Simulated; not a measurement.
# Mn2, a composed functional: a self-consistent calculation at fixed positions

Program: an electronic-structure code (development build), plane waves with its own PAW datasets. The system is an isolated atom, molecule or cluster in a periodic box.

## Input

Lengths are in Å, energies in eV and positions fractional. Keys for the starting density, mixing and convergence are left out.

```yaml
crystal:
  lattice:
    - [8.877477, 0.0, 0.0]
    - [0.0, 12.405701, 0.0]
    - [0.0, 0.0, 11.238351]
  atoms:
    - { symbol: Mn, position: [0.620583, 0.445487, 0.187984] }
    - { symbol: Mn, position: [0.587787, 0.173024, 0.127526] }
kpoints:
  mp_grid: { grid: [1, 1, 1], shift: [0.0, 0.0, 0.0] }
magnetization:
  spin_polarized: false
scf:
  occupations: { method: gaussian, width: 0.063 }
  lower_state_search: "off"
hamiltonian:
  pseudopotentials: { kind: paw }
  xc: { exchange: r2scan, correlation: pbe }
basis:
  ecutwfc: 500
```

## Result

- Free energy: -7790.8419 eV per cell, -3895.4209 eV per atom (its zero depends on the PAW datasets)
- Energy extrapolated to zero smearing: -7790.8418 eV per cell
- Valence electrons: 30
- k-points at the start of the run: 1
- Spin: not polarised

Electrons near each atom are the smooth valence density's integral over a sphere (radii in Å: Mn 1.40). The spheres may overlap, only waves up to 11 Å⁻¹ are summed, and the values aren't ionic charges.

| Atom | Electrons |
|---|---|
| Mn 1 | 13.77 |
| Mn 2 | 13.77 |

Long-wave Fourier components of the smooth valence density, as its integral over the cell times exp(-iG·r), in electrons:

| h k l | d, Å | Re | Im |
|---|---|---|---|
| 0 1 0 | 12.406 | -7.02 | -18.0 |
| 0 0 1 | 11.238 | 15.6 | -23.8 |
| 1 0 0 | 8.877 | -22.4 | 17.2 |
| 0 1 1 | 8.329 | -14.1 | -2.96 |
| 0 1 -1 | 8.329 | 12.9 | -18.2 |
| 1 1 0 | 7.219 | 13.8 | 8.33 |
| 1 -1 0 | 7.219 | -5.67 | -19.5 |
| 1 0 1 | 6.966 | 1.98 | 26.3 |
| 1 0 -1 | 6.966 | -25.9 | -9.08 |
| 0 2 0 | 6.203 | 2.48 | -2.28 |
| 1 1 1 | 6.074 | 10.1 | -4.86 |
| 1 1 -1 | 6.074 | 0.69 | 19.4 |
| 1 -1 1 | 6.074 | -21.8 | -6.68 |
| 1 -1 -1 | 6.074 | 10.4 | -12.1 |

A later search on this cell and these settings reached a state 109 meV per atom lower, so the state above isn't the ground state.
